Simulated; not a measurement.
# Ni6Pt8, r2SCAN: a self-consistent calculation at fixed positions

Program: an electronic-structure code (development build), plane waves with its own PAW datasets. The cell is a known structure type with other elements put in, at an estimated volume. It was generated, and needn't be a real material.

## Input

Lengths are in Å, energies in eV and positions fractional. Keys for the starting density, mixing and convergence are left out.

```yaml
crystal:
  lattice:
    - [0.0, 4.57528997, 4.57528997]
    - [4.57528997, 0.0, 4.57528997]
    - [4.57528997, 4.57528997, 0.0]
  atoms:
    - { symbol: Ni, position: [0.125, 0.125, 0.125] }
    - { symbol: Ni, position: [0.875, 0.875, 0.875] }
    - { symbol: Ni, position: [0.5, 0.5, 0.5] }
    - { symbol: Ni, position: [0.0, 0.5, 0.5] }
    - { symbol: Ni, position: [0.5, 0.5, 0.0] }
    - { symbol: Ni, position: [0.5, 0.0, 0.5] }
    - { symbol: Pt, position: [0.263, 0.263, 0.263] }
    - { symbol: Pt, position: [0.289, 0.737, 0.737] }
    - { symbol: Pt, position: [0.263, 0.263, 0.711] }
    - { symbol: Pt, position: [0.737, 0.289, 0.737] }
    - { symbol: Pt, position: [0.711, 0.263, 0.263] }
    - { symbol: Pt, position: [0.737, 0.737, 0.737] }
    - { symbol: Pt, position: [0.263, 0.711, 0.263] }
    - { symbol: Pt, position: [0.737, 0.737, 0.289] }
kpoints:
  mp_grid: { grid: [4, 4, 4], shift: [0.0, 0.0, 0.0] }
magnetization:
  spin_polarized: false
scf:
  occupations: { method: fermi_dirac }
  lower_state_search: "off"
hamiltonian:
  pseudopotentials: { kind: paw }
  xc: r2scan
basis:
  ecutwfc: 500
```

## Result

- Free energy: -135345.9222 eV per cell, -9667.5659 eV per atom (its zero depends on the PAW datasets)
- Energy extrapolated to zero smearing: -135345.7133 eV per cell
- Valence electrons: 252
- k-points at the start of the run: 8
- Spin: not polarised

Electrons near each atom are the smooth valence density's integral over a sphere (radii in Å: Ni 1.38, Pt 1.40). The spheres may overlap, only waves up to 11 Å⁻¹ are summed, and the values aren't ionic charges.

| Atom | Electrons |
|---|---|
| Ni 1 | 18.86 |
| Ni 2 | 18.86 |
| Ni 3 | 19.92 |
| Ni 4 | 19.92 |
| Ni 5 | 19.92 |
| Ni 6 | 19.92 |
| Pt 7 | 17.61 |
| Pt 8 | 17.61 |
| Pt 9 | 17.61 |
| Pt 10 | 17.61 |
| Pt 11 | 17.61 |
| Pt 12 | 17.61 |
| Pt 13 | 17.61 |
| Pt 14 | 17.61 |

Long-wave Fourier components of the smooth valence density, as its integral over the cell times exp(-iG·r), in electrons:

| h k l | d, Å | Re | Im |
|---|---|---|---|
| 0 0 1 | 5.283 | -24.3 | 0.00 |
| 0 1 0 | 5.283 | -24.3 | 0.00 |
| 1 0 0 | 5.283 | -24.3 | 0.00 |
| 1 1 1 | 5.283 | 24.3 | 0.00 |
| 0 1 -1 | 3.235 | 30.5 | 0.00 |
| 1 0 -1 | 3.235 | 30.5 | 0.00 |
| 1 1 2 | 3.235 | -30.5 | 0.00 |
| 1 2 1 | 3.235 | -30.5 | 0.00 |
| 1 -1 0 | 3.235 | 30.5 | 0.00 |
| 2 1 1 | 3.235 | -30.5 | 0.00 |
| 0 1 2 | 2.759 | -41.2 | 0.00 |
| 0 2 1 | 2.759 | -41.2 | 0.00 |
| 1 0 2 | 2.759 | -41.2 | 0.00 |
| 1 1 -1 | 2.759 | 41.2 | 0.00 |

This state isn't known to be the ground state.
